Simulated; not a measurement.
# O5Ba2YRu, r2SCAN: a self-consistent calculation at fixed positions

Program: an electronic-structure code (development build), plane waves with its own PAW datasets. The cell is a crystal's, with a point defect. It was generated, and needn't be a real material.

## Input

Lengths are in Å, energies in eV and positions fractional. Keys for the starting density, mixing and convergence are left out.

```yaml
crystal:
  lattice:
    - [0.00012, 4.18814, 4.261344]
    - [4.319854, -0.058199, 4.319664]
    - [4.175202, 4.101807, 0.086452]
  atoms:
    - { symbol: O, position: [0.707824, 0.269311, 0.296242] }
    - { symbol: O, position: [0.224875, 0.746711, 0.287144] }
    - { symbol: O, position: [0.254562, 0.725514, 0.760459] }
    - { symbol: O, position: [0.728395, 0.269579, 0.73311] }
    - { symbol: O, position: [0.256282, 0.233783, 0.768731] }
    - { symbol: Ba, position: [0.263003, 0.245156, 0.239926] }
    - { symbol: Ba, position: [0.739526, 0.775031, 0.752436] }
    - { symbol: "Y", position: [0.98924, 0.993839, 0.020558] }
    - { symbol: Ru, position: [0.499495, 0.487505, 0.50302], spin: 2.0 }
kpoints:
  mp_grid: { grid: [4, 4, 4], shift: [0.0, 0.0, 0.0] }
magnetization:
  spin_polarized: true
scf:
  occupations: { method: tetrahedron }
hamiltonian:
  pseudopotentials: { kind: paw }
  xc: r2scan
total_charge: 2
basis:
  ecutwfc: 500
```

## Result

- Free energy: -24551.5173 eV per cell, -2727.9464 eV per atom (its zero depends on the PAW datasets)
- Valence electrons: 75
- k-points at the start of the run: 36
- Spin: collinear
- Total spin moment of the cell: about 3.0 μB

Electrons near each atom are the smooth valence density's integral over a sphere (radii in Å: O 0.95, Ba 1.40, Y 1.40, Ru 1.40). The spheres may overlap, only waves up to 11 Å⁻¹ are summed, and the values aren't ionic charges. The spin moments are the program's own, from other spheres that don't overlap.

| Atom | Electrons | Spin moment, μB |
|---|---|---|
| O 1 | 5.70 | 0.24 |
| O 2 | 5.64 | 0.13 |
| O 3 | 5.59 | 0.14 |
| O 4 | 5.64 | 0.19 |
| O 5 | 5.57 | 0.02 |
| Ba 6 | 7.26 | 0.01 |
| Ba 7 | 7.26 | 0.01 |
| Y 8 | 8.99 | 0.00 |
| Ru 9 | 15.32 | 1.36 |

Long-wave Fourier components of the smooth valence density, as its integral over the cell times exp(-iG·r), in electrons:

| h k l | d, Å | Re | Im |
|---|---|---|---|
| 0 1 0 | 4.975 | -5.39 | -6.31 |
| 1 0 0 | 4.887 | -7.45 | -5.52 |
| 1 1 1 | 4.884 | -7.94 | -6.53 |
| 0 0 1 | 4.754 | -6.79 | 5.28 |
| 1 1 0 | 4.245 | 23.9 | 4.56 |
| 0 1 1 | 4.244 | 13.4 | 0.86 |
| 1 0 1 | 4.172 | 13.0 | -3.14 |
| 1 2 1 | 3.054 | 17.5 | 0.48 |
| 1 -1 0 | 3.028 | 8.32 | -3.54 |
| 2 1 1 | 2.987 | 17.0 | -0.08 |
| 0 1 -1 | 2.965 | 16.7 | 1.81 |
| 1 0 -1 | 2.951 | 16.9 | -0.06 |
| 1 1 2 | 2.925 | 7.83 | 0.88 |
| 0 2 1 | 2.603 | -1.20 | -5.76 |

This state isn't known to be the ground state.
